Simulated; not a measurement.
# Sc2Cl2O4H4, a composed functional: a self-consistent calculation at fixed positions

Program: an electronic-structure code (development build), plane waves with its own PAW datasets. The cell is a known structure type with other elements put in, at an estimated volume. It was generated, and needn't be a real material.

## Input

Lengths are in Å, energies in eV and positions fractional. Keys for the starting density, mixing and convergence are left out.

```yaml
crystal:
  lattice:
    - [6.110151, 0.0, 0.0]
    - [0.0, 3.533977, 0.0]
    - [-1.817141, 0.0, 6.223423]
  atoms:
    - { symbol: Sc, position: [0.28392, 0.25, 0.11139] }
    - { symbol: Sc, position: [0.71608, 0.75, 0.88861] }
    - { symbol: Cl, position: [0.2312, 0.75, 0.4264] }
    - { symbol: Cl, position: [0.7688, 0.25, 0.5736] }
    - { symbol: O, position: [0.1063, 0.75, 0.9087] }
    - { symbol: O, position: [0.8937, 0.25, 0.0913] }
    - { symbol: H, position: [0.1304, 0.75, 0.7686] }
    - { symbol: H, position: [0.8696, 0.25, 0.2314] }
    - { symbol: O, position: [0.5479, 0.75, 0.1612] }
    - { symbol: O, position: [0.4521, 0.25, 0.8388] }
    - { symbol: H, position: [0.6557, 0.75, 0.301] }
    - { symbol: H, position: [0.3443, 0.25, 0.699] }
kpoints:
  mp_grid: { grid: [3, 5, 3], shift: [0.0, 0.5, 0.5] }
magnetization:
  spin_polarized: false
scf:
  occupations: { method: fermi_dirac }
  lower_state_search: "off"
hamiltonian:
  pseudopotentials: { kind: paw }
  xc: { exchange: r2scan, correlation: pbesol }
basis:
  ecutwfc: 500
```

## Result

- Free energy: -8820.6151 eV per cell, -735.0513 eV per atom (its zero depends on the PAW datasets)
- Energy extrapolated to zero smearing: -8820.6151 eV per cell
- Valence electrons: 64
- k-points at the start of the run: 15
- Spin: not polarised

Electrons near each atom are the smooth valence density's integral over a sphere (radii in Å: Sc 1.40, Cl 1.28, O 0.95, H 0.66). The spheres may overlap, only waves up to 11 Å⁻¹ are summed, and the values aren't ionic charges.

| Atom | Electrons |
|---|---|
| Sc 1 | 9.27 |
| Sc 2 | 9.27 |
| Cl 3 | 6.28 |
| Cl 4 | 6.28 |
| O 5 | 5.90 |
| O 6 | 5.90 |
| H 7 | 1.07 |
| H 8 | 1.07 |
| O 9 | 5.90 |
| O 10 | 5.90 |
| H 11 | 1.08 |
| H 12 | 1.08 |

Long-wave Fourier components of the smooth valence density, as its integral over the cell times exp(-iG·r), in electrons:

| h k l | d, Å | Re | Im |
|---|---|---|---|
| 0 0 1 | 6.223 | 18.5 | 0.00 |
| 1 0 0 | 5.865 | -4.12 | 0.00 |
| 1 0 -1 | 5.030 | 5.02 | 0.00 |
| 1 0 1 | 3.773 | -6.86 | 0.00 |
| 1 0 -2 | 3.137 | 5.52 | 0.00 |
| 0 0 2 | 3.112 | 4.65 | 0.00 |
| 0 1 1 | 3.073 | -1.94 | 0.00 |
| 0 1 -1 | 3.073 | 1.94 | 0.00 |
| 1 1 0 | 3.027 | -2.12 | 0.00 |
| 1 -1 0 | 3.027 | 2.12 | 0.00 |
| 2 0 -1 | 2.996 | 0.34 | 0.00 |
| 2 0 0 | 2.933 | -8.56 | 0.00 |
| 1 1 -1 | 2.892 | -1.11 | 0.00 |
| 1 -1 -1 | 2.892 | 1.11 | 0.00 |

This state isn't known to be the ground state.
